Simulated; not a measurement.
# N6FeC6Ag3, PBE: a self-consistent calculation at fixed positions

Program: an electronic-structure code (development build), plane waves with its own PAW datasets. The cell matches entry 4124085 of the Crystallography Open Database, at 1.011 times its volume per atom.

## Input

Lengths are in Å, energies in eV and positions fractional. Keys for the starting density, mixing and convergence are left out.

```yaml
crystal:
  lattice:
    - [6.741094, 0.0, 0.0]
    - [-3.370547, 5.837963, 0.0]
    - [0.0, 0.0, 7.546349]
  atoms:
    - { symbol: "N", position: [0.34271, 0.0, 0.26911] }
    - { symbol: "N", position: [0.0, 0.34271, 0.26911] }
    - { symbol: "N", position: [0.65729, 0.65729, 0.26911] }
    - { symbol: "N", position: [1.0, 0.65729, 0.73089] }
    - { symbol: "N", position: [0.65729, 0.0, 0.73089] }
    - { symbol: "N", position: [0.34271, 0.34271, 0.73089] }
    - { symbol: Fe, position: [0.0, 0.0, 0.0] }
    - { symbol: C, position: [0.22468, 0.0, 0.15765] }
    - { symbol: C, position: [0.0, 0.22468, 0.15765] }
    - { symbol: C, position: [0.77532, 0.77532, 0.15765] }
    - { symbol: C, position: [0.0, 0.77532, 0.84235] }
    - { symbol: C, position: [0.77532, 0.0, 0.84235] }
    - { symbol: C, position: [0.22468, 0.22468, 0.84235] }
    - { symbol: Ag, position: [0.5, 0.0, 0.5] }
    - { symbol: Ag, position: [0.0, 0.5, 0.5] }
    - { symbol: Ag, position: [0.5, 0.5, 0.5] }
kpoints:
  mp_grid: { grid: [3, 3, 3], shift: [0.0, 0.0, 0.5] }
magnetization:
  spin_polarized: false
scf:
  occupations: { method: fermi_dirac }
  lower_state_search: "off"
hamiltonian:
  pseudopotentials: { kind: paw }
  xc: pbe
basis:
  ecutwfc: 420
```

## Result

- Free energy: -31055.2131 eV per cell, -1940.9508 eV per atom (its zero depends on the PAW datasets)
- Energy extrapolated to zero smearing: -31055.0789 eV per cell
- Valence electrons: 127
- k-points at the start of the run: 7
- Spin: not polarised

Electrons near each atom are the smooth valence density's integral over a sphere (radii in Å: N 1.02, Fe 1.40, C 1.06, Ag 1.40). The spheres may overlap, only waves up to 11 Å⁻¹ are summed, and the values aren't ionic charges.

| Atom | Electrons |
|---|---|
| N 1 | 5.38 |
| N 2 | 5.38 |
| N 3 | 5.38 |
| N 4 | 5.38 |
| N 5 | 5.38 |
| N 6 | 5.38 |
| Fe 7 | 17.15 |
| C 8 | 4.63 |
| C 9 | 4.63 |
| C 10 | 4.63 |
| C 11 | 4.63 |
| C 12 | 4.63 |
| C 13 | 4.63 |
| Ag 14 | 18.11 |
| Ag 15 | 18.11 |
| Ag 16 | 18.11 |

Long-wave Fourier components of the smooth valence density, as its integral over the cell times exp(-iG·r), in electrons:

| h k l | d, Å | Re | Im |
|---|---|---|---|
| 0 0 1 | 7.546 | -29.1 | 0.00 |
| 0 1 0 | 5.838 | 5.68 | 0.00 |
| 1 0 0 | 5.838 | 5.68 | 0.00 |
| 1 -1 0 | 5.838 | 5.68 | 0.00 |
| 0 1 1 | 4.617 | 33.9 | 0.00 |
| 0 1 -1 | 4.617 | 33.9 | 0.00 |
| 1 0 1 | 4.617 | 33.9 | 0.00 |
| 1 0 -1 | 4.617 | 33.9 | 0.00 |
| 1 -1 1 | 4.617 | 33.9 | 0.00 |
| 1 -1 -1 | 4.617 | 33.9 | 0.00 |
| 0 0 2 | 3.773 | 26.8 | 0.00 |
| 1 1 0 | 3.370 | -15.4 | 0.00 |
| 1 -2 0 | 3.370 | -15.4 | 0.00 |
| 2 -1 0 | 3.370 | -15.4 | 0.00 |

This state isn't known to be the ground state.
